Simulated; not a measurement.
# NaPb3, PBE: a self-consistent calculation at fixed positions

Program: an electronic-structure code (development build), plane waves with its own PAW datasets. The cell matches entry 1539524 of the Crystallography Open Database, at 0.984 times its volume per atom.

## Input

Lengths are in Å, energies in eV and positions fractional. Keys for the starting density, mixing and convergence are left out.

```yaml
crystal:
  lattice:
    - [4.857463, 0.0, 0.0]
    - [0.0, 4.857463, 0.0]
    - [0.0, 0.0, 4.857463]
  atoms:
    - { symbol: Na, position: [0.0, 0.0, 0.0] }
    - { symbol: Pb, position: [0.0, 0.5, 0.5] }
    - { symbol: Pb, position: [0.5, 0.0, 0.5] }
    - { symbol: Pb, position: [0.5, 0.5, 0.0] }
kpoints:
  mp_grid: { grid: [4, 4, 4], shift: [0.0, 0.0, 0.0] }
magnetization:
  spin_polarized: false
scf:
  occupations: { method: cold, width: 0.2001 }
  lower_state_search: "off"
hamiltonian:
  pseudopotentials: { kind: paw }
  xc: pbe
basis:
  ecutwfc: 420
```

## Result

- Free energy: -37206.0766 eV per cell, -9301.5191 eV per atom (its zero depends on the PAW datasets)
- Energy extrapolated to zero smearing: -37206.0749 eV per cell
- Valence electrons: 51
- k-points at the start of the run: 10
- Spin: not polarised

Electrons near each atom are the smooth valence density's integral over a sphere (radii in Å: Na 1.40, Pb 1.40). The spheres may overlap, only waves up to 11 Å⁻¹ are summed, and the values aren't ionic charges.

| Atom | Electrons |
|---|---|
| Na 1 | 8.29 |
| Pb 2 | 12.00 |
| Pb 3 | 12.00 |
| Pb 4 | 12.00 |

Long-wave Fourier components of the smooth valence density, as its integral over the cell times exp(-iG·r), in electrons:

| h k l | d, Å | Re | Im |
|---|---|---|---|
| 0 0 1 | 4.857 | -3.00 | 0.00 |
| 0 1 0 | 4.857 | -3.00 | 0.00 |
| 1 0 0 | 4.857 | -3.00 | 0.00 |
| 0 1 1 | 3.435 | -1.50 | 0.00 |
| 0 1 -1 | 3.435 | -1.50 | 0.00 |
| 1 0 1 | 3.435 | -1.50 | 0.00 |
| 1 0 -1 | 3.435 | -1.50 | 0.00 |
| 1 1 0 | 3.435 | -1.50 | 0.00 |
| 1 -1 0 | 3.435 | -1.50 | 0.00 |
| 1 1 1 | 2.804 | 27.2 | 0.00 |
| 1 1 -1 | 2.804 | 27.2 | 0.00 |
| 1 -1 1 | 2.804 | 27.2 | 0.00 |
| 1 -1 -1 | 2.804 | 27.2 | 0.00 |
| 0 0 2 | 2.429 | 23.3 | 0.00 |

This state isn't known to be the ground state.
